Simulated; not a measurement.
# Tl3Lu, r2SCAN: a self-consistent calculation at fixed positions

Program: an electronic-structure code (development build), plane waves with its own PAW datasets. The cell is a known structure type with other elements put in, at an estimated volume. It was generated, and needn't be a real material.

## Input

Lengths are in Å, energies in eV and positions fractional. Keys for the starting density, mixing and convergence are left out.

```yaml
crystal:
  lattice:
    - [4.786627, 0.0, 0.0]
    - [0.0, 4.786627, 0.0]
    - [0.0, 0.0, 4.786627]
  atoms:
    - { symbol: Tl, position: [0.0, 0.5, 0.5] }
    - { symbol: Tl, position: [0.5, 0.0, 0.5] }
    - { symbol: Tl, position: [0.5, 0.5, 0.0] }
    - { symbol: Lu, position: [0.0, 0.0, 0.0] }
kpoints:
  mp_grid: { grid: [4, 4, 4], shift: [0.0, 0.0, 0.0] }
magnetization:
  spin_polarized: false
scf:
  occupations: { method: fermi_dirac }
  lower_state_search: "off"
hamiltonian:
  pseudopotentials: { kind: paw }
  xc: r2scan
basis:
  ecutwfc: 500
```

## Result

- Free energy: -49120.2431 eV per cell, -12280.0608 eV per atom (its zero depends on the PAW datasets)
- Energy extrapolated to zero smearing: -49120.2170 eV per cell
- Valence electrons: 64
- k-points at the start of the run: 10
- Spin: not polarised

Electrons near each atom are the smooth valence density's integral over a sphere (radii in Å: Tl 1.40, Lu 1.40). The spheres may overlap, only waves up to 11 Å⁻¹ are summed, and the values aren't ionic charges.

| Atom | Electrons |
|---|---|
| Tl 1 | 11.31 |
| Tl 2 | 11.31 |
| Tl 3 | 11.31 |
| Lu 4 | 22.68 |

Long-wave Fourier components of the smooth valence density, as its integral over the cell times exp(-iG·r), in electrons:

| h k l | d, Å | Re | Im |
|---|---|---|---|
| 0 0 1 | 4.787 | 11.0 | 0.00 |
| 0 1 0 | 4.787 | 11.0 | 0.00 |
| 1 0 0 | 4.787 | 11.0 | 0.00 |
| 0 1 1 | 3.385 | 10.3 | 0.00 |
| 0 1 -1 | 3.385 | 10.3 | 0.00 |
| 1 0 1 | 3.385 | 10.3 | 0.00 |
| 1 0 -1 | 3.385 | 10.3 | 0.00 |
| 1 1 0 | 3.385 | 10.3 | 0.00 |
| 1 -1 0 | 3.385 | 10.3 | 0.00 |
| 1 1 1 | 2.764 | 35.1 | 0.00 |
| 1 1 -1 | 2.764 | 35.1 | 0.00 |
| 1 -1 1 | 2.764 | 35.1 | 0.00 |
| 1 -1 -1 | 2.764 | 35.1 | 0.00 |
| 0 0 2 | 2.393 | 30.2 | 0.00 |

This state isn't known to be the ground state.
